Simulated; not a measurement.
# I4GaCuAs, r2SCAN with spin-orbit coupling: a self-consistent calculation at fixed positions

Program: an electronic-structure code (development build), plane waves with its own PAW datasets. The cell is a crystal's, with a point defect. It was generated, and needn't be a real material.

## Input

Lengths are in Å, energies in eV and positions fractional. Keys for the starting density, mixing and convergence are left out.

```yaml
crystal:
  lattice:
    - [-0.083775, 6.38487, 0.044371]
    - [6.308161, -0.083775, -0.153211]
    - [3.256043, 3.108888, -6.014012]
  atoms:
    - { symbol: I, position: [0.640526, 0.633991, 0.239102] }
    - { symbol: I, position: [0.378846, 0.871023, 0.745042] }
    - { symbol: I, position: [0.120334, 0.119994, 0.247021] }
    - { symbol: I, position: [0.880016, 0.40155, 0.742706] }
    - { symbol: Ga, position: [0.769585, 0.269882, 0.486602] }
    - { symbol: Cu, position: [0.511381, 0.502638, 0.985037] }
    - { symbol: As, position: [0.377268, 0.4128, 0.693981] }
kpoints:
  mp_grid: { grid: [3, 4, 3], shift: [0.0, 0.0, 0.0] }
magnetization:
  noncollinear: true
  spin_orbit: true
scf:
  occupations: { method: fermi_dirac }
hamiltonian:
  pseudopotentials: { kind: paw_fr }
  xc: r2scan
basis:
  ecutwfc: 500
```

## Result

- Free energy: -45342.4992 eV per cell, -6477.4999 eV per atom (its zero depends on the PAW datasets)
- Energy extrapolated to zero smearing: -45342.4390 eV per cell
- Valence electrons: 115
- k-points at the start of the run: 19
- Spin: spinor wavefunctions, with every site's spin moment under 0.01 μB

Electrons near each atom are the smooth valence density's integral over a sphere (radii in Å: I 1.40, Ga 1.40, Cu 1.40, As 1.40). The spheres may overlap, only waves up to 11 Å⁻¹ are summed, and the values aren't ionic charges.

| Atom | Electrons |
|---|---|
| I 1 | 15.10 |
| I 2 | 15.07 |
| I 3 | 15.07 |
| I 4 | 15.10 |
| Ga 5 | 11.93 |
| Cu 6 | 18.33 |
| As 7 | 13.76 |

Long-wave Fourier components of the smooth valence density, as its integral over the cell times exp(-iG·r), in electrons:

| h k l | d, Å | Re | Im |
|---|---|---|---|
| 0 0 1 | 5.954 | 1.55 | 13.2 |
| 0 1 1 | 5.684 | -8.09 | -0.33 |
| 1 0 0 | 5.656 | -23.9 | 4.54 |
| 1 0 1 | 5.595 | -5.38 | -18.3 |
| 0 1 0 | 5.462 | -30.6 | -14.8 |
| 1 -1 0 | 4.543 | 18.0 | 0.04 |
| 1 1 1 | 4.427 | -6.01 | -0.85 |
| 1 -1 -1 | 3.691 | 25.5 | 32.8 |
| 1 1 2 | 3.596 | 29.8 | 37.0 |
| 1 -1 1 | 3.538 | 21.7 | -34.9 |
| 1 1 0 | 3.511 | 24.4 | -38.3 |
| 0 1 2 | 3.434 | -9.93 | -3.04 |
| 1 0 -1 | 3.390 | -22.8 | 4.40 |
| 1 0 2 | 3.351 | -14.5 | 18.0 |

This state isn't known to be the ground state.
